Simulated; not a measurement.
# Tl4Ca2S6, a composed functional: a self-consistent calculation at fixed positions

Program: an electronic-structure code (development build), plane waves with its own PAW datasets. The cell is a known structure type with other elements put in, at an estimated volume. It was generated, and needn't be a real material.

## Input

Lengths are in Å, energies in eV and positions fractional. Keys for the starting density, mixing and convergence are left out.

```yaml
crystal:
  lattice:
    - [7.981784, 0.0, 0.0]
    - [0.0, 3.799041, 0.0]
    - [-1.345453, 0.0, 10.310121]
  atoms:
    - { symbol: Tl, position: [0.06445, 0.25, 0.65805] }
    - { symbol: Tl, position: [0.93555, 0.75, 0.34195] }
    - { symbol: Tl, position: [0.74973, 0.25, 0.00293] }
    - { symbol: Tl, position: [0.25027, 0.75, 0.99707] }
    - { symbol: Ca, position: [0.4096, 0.25, 0.33423] }
    - { symbol: Ca, position: [0.5904, 0.75, 0.66577] }
    - { symbol: S, position: [0.13036, 0.25, 0.19044] }
    - { symbol: S, position: [0.86964, 0.75, 0.80956] }
    - { symbol: S, position: [0.45271, 0.25, 0.78917] }
    - { symbol: S, position: [0.54729, 0.75, 0.21083] }
    - { symbol: S, position: [0.69076, 0.25, 0.51355] }
    - { symbol: S, position: [0.30924, 0.75, 0.48645] }
kpoints:
  mp_grid: { grid: [3, 5, 2], shift: [0.0, 0.0, 0.0] }
magnetization:
  spin_polarized: false
scf:
  occupations: { method: fermi_dirac }
  lower_state_search: "off"
hamiltonian:
  pseudopotentials: { kind: paw }
  xc: { exchange: { rpbe: 0.78, rpw86: 0.22 }, correlation: pbe }
basis:
  ecutwfc: 420
```

## Result

- Free energy: -54998.4797 eV per cell, -4583.2066 eV per atom (its zero depends on the PAW datasets)
- Energy extrapolated to zero smearing: -54998.3188 eV per cell
- Valence electrons: 108
- k-points at the start of the run: 12
- Spin: not polarised

Electrons near each atom are the smooth valence density's integral over a sphere (radii in Å: Tl 1.40, Ca 1.40, S 1.32). The spheres may overlap, only waves up to 11 Å⁻¹ are summed, and the values aren't ionic charges.

| Atom | Electrons |
|---|---|
| Tl 1 | 11.12 |
| Tl 2 | 11.12 |
| Tl 3 | 11.11 |
| Tl 4 | 11.11 |
| Ca 5 | 8.75 |
| Ca 6 | 8.75 |
| S 7 | 5.20 |
| S 8 | 5.20 |
| S 9 | 5.20 |
| S 10 | 5.20 |
| S 11 | 5.23 |
| S 12 | 5.23 |

Long-wave Fourier components of the smooth valence density, as its integral over the cell times exp(-iG·r), in electrons:

| h k l | d, Å | Re | Im |
|---|---|---|---|
| 0 0 1 | 10.310 | -2.80 | 0.00 |
| 1 0 0 | 7.915 | -0.71 | 0.00 |
| 1 0 -1 | 6.712 | 5.15 | 0.00 |
| 1 0 1 | 5.919 | -4.88 | 0.00 |
| 0 0 2 | 5.155 | -1.48 | 0.00 |
| 1 0 -2 | 4.600 | -0.16 | 0.00 |
| 1 0 2 | 4.085 | -1.70 | 0.00 |
| 2 0 0 | 3.957 | 0.52 | 0.00 |
| 2 0 -1 | 3.866 | -30.1 | 0.00 |
| 0 1 1 | 3.565 | 3.01 | 0.00 |
| 0 1 -1 | 3.565 | -3.01 | 0.00 |
| 2 0 1 | 3.544 | -8.44 | 0.00 |
| 0 0 3 | 3.437 | 27.2 | 0.00 |
| 1 1 0 | 3.425 | 2.24 | 0.00 |

This state isn't known to be the ground state.
